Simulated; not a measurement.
# OsO3Ba, r2SCAN +U: a self-consistent calculation at fixed positions

Program: an electronic-structure code (development build), plane waves with its own PAW datasets. The cell is a known structure type with other elements put in, at an estimated volume. It was generated, and needn't be a real material.

## Input

Lengths are in Å, energies in eV and positions fractional. Keys for the starting density, mixing and convergence are left out.

```yaml
crystal:
  lattice:
    - [3.95122087, 0.0, 0.0]
    - [0.0, 3.95122087, 0.0]
    - [0.0, 0.0, 3.95122087]
  symmetry: { detect: false, time_reversal: true }
  atoms:
    - { symbol: Os, position: [0.0, 0.0, 0.0], spin: 4.0 }
    - { symbol: O, position: [0.5, 0.0, 0.0] }
    - { symbol: O, position: [0.0, 0.5, 0.0] }
    - { symbol: O, position: [0.0, 0.0, 0.5] }
    - { symbol: Ba, position: [0.5, 0.5, 0.5] }
kpoints:
  mp_grid: { grid: [5, 5, 5], shift: [0.0, 0.0, 0.0] }
magnetization:
  spin_polarized: true
scf:
  occupations: { method: gaussian, width: 0.0795 }
  lower_state_search: "off"
hamiltonian:
  pseudopotentials: { kind: paw }
  xc: r2scan
  hubbard:
    projectors: all-electron-ortho-atomic
    sites: [{ l: d, u_eff: 3.08, site: 0 }]
basis:
  ecutwfc: 500
```

## Result

- Free energy: -19066.8085 eV per cell, -3813.3617 eV per atom (its zero depends on the PAW datasets)
- Energy extrapolated to zero smearing: -19066.8062 eV per cell
- Valence electrons: 44
- k-points at the start of the run: 63
- Spin: collinear
- Total spin moment of the cell: about 2.0 μB

Electrons near each atom are the smooth valence density's integral over a sphere (radii in Å: Os 1.40, O 0.95, Ba 1.40). The spheres may overlap, only waves up to 11 Å⁻¹ are summed, and the values aren't ionic charges. The spin moments are the program's own, from other spheres that don't overlap.

| Atom | Electrons | Spin moment, μB |
|---|---|---|
| Os 1 | 15.51 | 0.91 |
| O 2 | 5.83 | 0.20 |
| O 3 | 5.83 | 0.20 |
| O 4 | 5.83 | 0.20 |
| Ba 5 | 7.47 | 0.00 |

Eigenvalues of the Hubbard occupation matrices (spin up; spin down):

- Os 1 5d: 0.36 0.36 0.99 0.99 0.99; 0.35 0.35 0.57 0.58 0.58

Long-wave Fourier components of the smooth valence density, as its integral over the cell times exp(-iG·r), in electrons:

| h k l | d, Å | Re | Im |
|---|---|---|---|
| 0 0 1 | 3.951 | 11.1 | 0.00 |
| 0 1 0 | 3.951 | 11.1 | 0.00 |
| 1 0 0 | 3.951 | 11.1 | 0.00 |
| 0 1 1 | 2.794 | 6.96 | 0.00 |
| 0 1 -1 | 2.794 | 6.96 | 0.00 |
| 1 0 1 | 2.794 | 6.96 | 0.00 |
| 1 0 -1 | 2.794 | 6.96 | 0.00 |
| 1 1 0 | 2.794 | 6.96 | 0.00 |
| 1 -1 0 | 2.794 | 6.96 | 0.00 |
| 1 1 1 | 2.281 | -6.02 | 0.00 |
| 1 1 -1 | 2.281 | -6.02 | 0.00 |
| 1 -1 1 | 2.281 | -6.02 | 0.00 |
| 1 -1 -1 | 2.281 | -6.02 | 0.00 |
| 0 0 2 | 1.976 | 14.8 | 0.00 |

This state isn't known to be the ground state.
